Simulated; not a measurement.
# Bi2Ag2K4, a composed functional: a self-consistent calculation at fixed positions

Program: an electronic-structure code (development build), plane waves with its own PAW datasets. The cell matches entry 7209319 of the Crystallography Open Database, at 0.964 times its volume per atom.

## Input

Lengths are in Å, energies in eV and positions fractional. Keys for the starting density, mixing and convergence are left out.

```yaml
crystal:
  lattice:
    - [5.21575936, 4.13902116, 0.0]
    - [5.21575936, -4.13902116, 0.0]
    - [0.0, 0.0, -6.25298423]
  atoms:
    - { symbol: Bi, position: [0.2302, 0.7698, 0.75] }
    - { symbol: Bi, position: [0.7698, 0.2302, 0.25] }
    - { symbol: Ag, position: [0.496, 0.496, 0.0] }
    - { symbol: Ag, position: [0.504, 0.504, 0.5] }
    - { symbol: K, position: [0.678, 0.976, 0.737] }
    - { symbol: K, position: [0.322, 0.024, 0.237] }
    - { symbol: K, position: [0.976, 0.678, 0.263] }
    - { symbol: K, position: [0.024, 0.322, 0.763] }
kpoints:
  mp_grid: { grid: [3, 3, 3], shift: [0.0, 0.0, 0.0] }
magnetization:
  spin_polarized: false
scf:
  occupations: { method: cold, width: 0.1424 }
  lower_state_search: "off"
hamiltonian:
  pseudopotentials: { kind: paw }
  xc: { exchange: { rpbe: 0.55, pbe: 0.45 }, correlation: pbe }
basis:
  ecutwfc: 420
```

## Result

- Free energy: -46163.1438 eV per cell, -5770.3930 eV per atom (its zero depends on the PAW datasets)
- Energy extrapolated to zero smearing: -46163.1438 eV per cell
- Valence electrons: 104
- k-points at the start of the run: 8
- Spin: not polarised

Electrons near each atom are the smooth valence density's integral over a sphere (radii in Å: Bi 1.40, Ag 1.40, K 1.40). The spheres may overlap, only waves up to 11 Å⁻¹ are summed, and the values aren't ionic charges.

| Atom | Electrons |
|---|---|
| Bi 1 | 13.00 |
| Bi 2 | 13.00 |
| Ag 3 | 18.06 |
| Ag 4 | 18.06 |
| K 5 | 7.85 |
| K 6 | 7.85 |
| K 7 | 7.85 |
| K 8 | 7.85 |

Long-wave Fourier components of the smooth valence density, as its integral over the cell times exp(-iG·r), in electrons:

| h k l | d, Å | Re | Im |
|---|---|---|---|
| 0 1 0 | 6.484 | -22.9 | 0.00 |
| 1 0 0 | 6.484 | -22.9 | 0.00 |
| 1 1 0 | 5.216 | 40.9 | 0.00 |
| 0 1 1 | 4.501 | -12.3 | -1.92 |
| 0 1 -1 | 4.501 | 12.3 | -1.92 |
| 1 0 1 | 4.501 | 12.3 | -1.92 |
| 1 0 -1 | 4.501 | -12.3 | -1.92 |
| 1 -1 0 | 4.139 | 2.16 | 0.00 |
| 1 1 1 | 4.005 | 0.00 | -0.18 |
| 1 1 -1 | 4.005 | 0.00 | -0.18 |
| 1 -1 1 | 3.451 | -16.9 | 0.00 |
| 1 -1 -1 | 3.451 | 16.9 | 0.00 |
| 0 2 0 | 3.242 | 13.7 | 0.00 |
| 2 0 0 | 3.242 | 13.7 | 0.00 |

This state isn't known to be the ground state.
